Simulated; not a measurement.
# Ni4CeHg, PBE +U: a self-consistent calculation at fixed positions

Program: an electronic-structure code (development build), plane waves with its own PAW datasets. The cell is a known structure type with other elements put in, then strained and with its atoms displaced. It was generated, and needn't be a real material.

## Input

Lengths are in Å, energies in eV and positions fractional. Keys for the starting density, mixing and convergence are left out.

```yaml
crystal:
  lattice:
    - [-0.039052, 3.66969, 3.698933]
    - [3.660418, 0.059833, 3.600048]
    - [3.764545, 3.674932, -0.044294]
  atoms:
    - { symbol: Ni, position: [0.622331, 0.61303, 0.638067], spin: 2.0 }
    - { symbol: Ni, position: [0.119733, 0.635172, 0.627906], spin: -2.0 }
    - { symbol: Ni, position: [0.623264, 0.626094, 0.127267], spin: 2.0 }
    - { symbol: Ni, position: [0.621506, 0.129853, 0.631714], spin: -2.0 }
    - { symbol: Ce, position: [0.274625, 0.252924, 0.244371], spin: 1.0 }
    - { symbol: Hg, position: [0.018075, 0.98416, 0.003449] }
kpoints:
  mp_grid: { grid: [4, 4, 4], shift: [0.0, 0.5, 0.5] }
magnetization:
  spin_polarized: true
scf:
  occupations: { method: fermi_dirac, width: 0.0153 }
hamiltonian:
  pseudopotentials: { kind: paw }
  xc: pbe
  hubbard:
    projectors: atomic
    sites:
      - { species: Ce, l: f, u: 5.46, j: 0.71 }
      - { species: Ni, l: d, u: 6.93, j: 0.42 }
basis:
  ecutwfc: 420
```

## Result

- Free energy: -43739.8431 eV per cell, -7289.9739 eV per atom (its zero depends on the PAW datasets)
- Energy extrapolated to zero smearing: -43739.8422 eV per cell
- Valence electrons: 104
- k-points at the start of the run: 32
- Spin: collinear
- Total spin moment of the cell: about 1.3 μB

Electrons near each atom are the smooth valence density's integral over a sphere (radii in Å: Ni 1.38, Ce 1.40, Hg 1.40). The spheres may overlap, only waves up to 11 Å⁻¹ are summed, and the values aren't ionic charges. The spin moments are the program's own, from other spheres that don't overlap.

| Atom | Electrons | Spin moment, μB |
|---|---|---|
| Ni 1 | 17.51 | 0.98 |
| Ni 2 | 17.48 | -0.94 |
| Ni 3 | 17.49 | 0.98 |
| Ni 4 | 17.54 | -0.93 |
| Ce 5 | 9.43 | 1.00 |
| Hg 6 | 18.68 | 0.02 |

Long-wave Fourier components of the smooth valence density, as its integral over the cell times exp(-iG·r), in electrons:

| h k l | d, Å | Re | Im |
|---|---|---|---|
| 0 0 1 | 4.308 | -4.57 | 15.8 |
| 1 0 0 | 4.301 | -7.69 | 12.9 |
| 1 1 1 | 4.242 | -6.59 | -14.0 |
| 0 1 0 | 4.150 | -6.87 | 15.9 |
| 0 1 1 | 3.729 | 8.38 | 1.02 |
| 1 1 0 | 3.669 | 10.4 | 0.93 |
| 1 0 1 | 3.642 | 6.82 | -1.19 |
| 1 0 -1 | 2.668 | 14.6 | -0.60 |
| 1 1 2 | 2.629 | 14.4 | -1.80 |
| 2 1 1 | 2.605 | 14.0 | -3.10 |
| 1 -1 0 | 2.582 | 13.9 | -5.13 |
| 1 2 1 | 2.566 | 13.9 | -1.50 |
| 0 1 -1 | 2.565 | 13.6 | 2.27 |
| 0 1 2 | 2.273 | 26.4 | 18.4 |

A later search on this cell and these settings reached a state 6.6 meV per atom lower, so the state above isn't the ground state. An open f shell has many self-consistent states, and a run often ends in a higher one.
